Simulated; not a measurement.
# V2Cl4, PBE +U: a self-consistent calculation at fixed positions

Program: an electronic-structure code (development build), plane waves with its own PAW datasets. The cell is a known structure type with other elements put in, at an estimated volume. It was generated, and needn't be a real material.

## Input

Lengths are in Å, energies in eV and positions fractional. Keys for the starting density, mixing and convergence are left out.

```yaml
crystal:
  lattice:
    - [5.97563892, 0.0, 0.0]
    - [0.0, 5.97563892, 0.0]
    - [0.0, 0.0, 3.92809626]
  atoms:
    - { symbol: V, position: [0.0, 0.0, 0.0], spin: 3.0 }
    - { symbol: V, position: [0.5, 0.5, 0.5], spin: 3.0 }
    - { symbol: Cl, position: [0.304, 0.304, 0.0] }
    - { symbol: Cl, position: [0.696, 0.696, 0.0] }
    - { symbol: Cl, position: [0.804, 0.196, 0.5] }
    - { symbol: Cl, position: [0.196, 0.804, 0.5] }
kpoints:
  mp_grid: { grid: [3, 3, 5], shift: [0.5, 0.5, 0.5] }
magnetization:
  spin_polarized: true
scf:
  occupations: { method: fermi_dirac, width: 0.0513 }
hamiltonian:
  pseudopotentials: { kind: paw }
  xc: pbe
  hubbard:
    projectors: all-electron-ortho-atomic
    sites: [{ species: V, l: d, u_eff: 2.78 }]
basis:
  ecutwfc: 420
```

## Result

- Free energy: -10147.6123 eV per cell, -1691.2687 eV per atom (its zero depends on the PAW datasets)
- Energy extrapolated to zero smearing: -10147.6123 eV per cell
- Valence electrons: 54
- k-points at the start of the run: 9
- Spin: collinear
- Total spin moment of the cell: about 6.0 μB

Electrons near each atom are the smooth valence density's integral over a sphere (radii in Å: V 1.40, Cl 1.28). The spheres may overlap, only waves up to 11 Å⁻¹ are summed, and the values aren't ionic charges. The spin moments are the program's own, from other spheres that don't overlap.

| Atom | Electrons | Spin moment, μB |
|---|---|---|
| V 1 | 11.72 | 2.56 |
| V 2 | 11.72 | 2.56 |
| Cl 3 | 6.26 | -0.01 |
| Cl 4 | 6.26 | -0.01 |
| Cl 5 | 6.26 | -0.01 |
| Cl 6 | 6.26 | -0.01 |

Long-wave Fourier components of the smooth valence density, as the integral over the cell of the density times exp(-iG·r), in electrons:

| h k l | d, Å | Re | Im |
|---|---|---|---|
| 1 1 0 | 4.225 | 22.0 | 0.00 |
| 1 -1 0 | 4.225 | 22.0 | 0.00 |
| 0 1 1 | 3.282 | 12.3 | 0.00 |
| 0 1 -1 | 3.282 | 12.3 | 0.00 |
| 1 0 1 | 3.282 | 12.3 | 0.00 |
| 1 0 -1 | 3.282 | 12.3 | 0.00 |
| 0 2 0 | 2.988 | 5.82 | 0.00 |
| 2 0 0 | 2.988 | 5.82 | 0.00 |
| 1 1 1 | 2.877 | -11.8 | 0.00 |
| 1 1 -1 | 2.877 | -11.8 | 0.00 |
| 1 -1 1 | 2.877 | 11.8 | 0.00 |
| 1 -1 -1 | 2.877 | 11.8 | 0.00 |
| 1 2 0 | 2.672 | 6.94 | 0.00 |
| 1 -2 0 | 2.672 | -6.94 | 0.00 |

This state isn't known to be the ground state.
